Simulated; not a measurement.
# Sr2MoMgO6, r2SCAN: a self-consistent calculation at fixed positions

Program: an electronic-structure code (development build), plane waves with its own PAW datasets. The cell is strained, with displaced atoms. It was generated, and needn't be a real material.

## Input

Lengths are in Å, energies in eV and positions fractional. Keys for the starting density, mixing and convergence are left out.

```yaml
crystal:
  lattice:
    - [-0.156273, 5.57736, 0.200649]
    - [5.567237, -0.154776, -0.064031]
    - [2.751768, 2.567043, -3.681304]
  atoms:
    - { symbol: Sr, position: [0.271601, 0.736515, 0.511917] }
    - { symbol: Sr, position: [0.751275, 0.20209, 0.514855] }
    - { symbol: Mo, position: [0.027553, 0.011996, 0.962277] }
    - { symbol: Mg, position: [0.523287, 0.469874, 0.019051] }
    - { symbol: O, position: [0.245182, 0.257257, 0.496368] }
    - { symbol: O, position: [0.754669, 0.770794, 0.482886] }
    - { symbol: O, position: [0.190342, 0.270483, 0.034144] }
    - { symbol: O, position: [0.801029, 0.739823, 0.967373] }
    - { symbol: O, position: [0.258893, 0.769777, 0.01556] }
    - { symbol: O, position: [0.734974, 0.200859, 0.01917] }
kpoints:
  mp_grid: { grid: [4, 4, 5], shift: [0.0, 0.5, 0.5] }
magnetization:
  spin_polarized: false
scf:
  occupations: { method: fermi_dirac }
  lower_state_search: "off"
hamiltonian:
  pseudopotentials: { kind: paw }
  xc: r2scan
basis:
  ecutwfc: 500
```

## Result

- Free energy: -17427.3267 eV per cell, -1742.7327 eV per atom (its zero depends on the PAW datasets)
- Energy extrapolated to zero smearing: -17427.3266 eV per cell
- Valence electrons: 80
- k-points at the start of the run: 40
- Spin: not polarised

Electrons near each atom are the smooth valence density's integral over a sphere (radii in Å: Sr 1.40, Mo 1.40, Mg 1.40, O 0.95). The spheres may overlap, only waves up to 11 Å⁻¹ are summed, and the values aren't ionic charges.

| Atom | Electrons |
|---|---|
| Sr 1 | 8.12 |
| Sr 2 | 8.14 |
| Mo 3 | 14.03 |
| Mg 4 | 10.40 |
| O 5 | 5.94 |
| O 6 | 5.79 |
| O 7 | 5.80 |
| O 8 | 5.82 |
| O 9 | 5.76 |
| O 10 | 5.80 |

Long-wave Fourier components of the smooth valence density, as its integral over the cell times exp(-iG·r), in electrons:

| h k l | d, Å | Re | Im |
|---|---|---|---|
| 1 0 0 | 4.628 | 4.25 | -0.25 |
| 0 1 1 | 4.508 | -0.62 | 0.81 |
| 0 1 0 | 4.419 | 5.06 | -1.73 |
| 1 0 1 | 4.314 | 3.61 | 2.65 |
| 1 -1 0 | 4.043 | 14.5 | 1.96 |
| 1 1 1 | 3.828 | 15.1 | -1.23 |
| 0 0 1 | 3.741 | 14.8 | 0.38 |
| 1 -1 -1 | 2.845 | 11.4 | -5.48 |
| 0 2 1 | 2.780 | 14.2 | 3.85 |
| 2 0 1 | 2.780 | 13.8 | -4.66 |
| 1 1 0 | 2.726 | 12.7 | 1.30 |
| 1 -1 1 | 2.657 | 11.7 | -4.11 |
| 1 1 2 | 2.629 | 12.1 | -1.28 |
| 2 -1 0 | 2.465 | 5.28 | 1.83 |

This state isn't known to be the ground state.
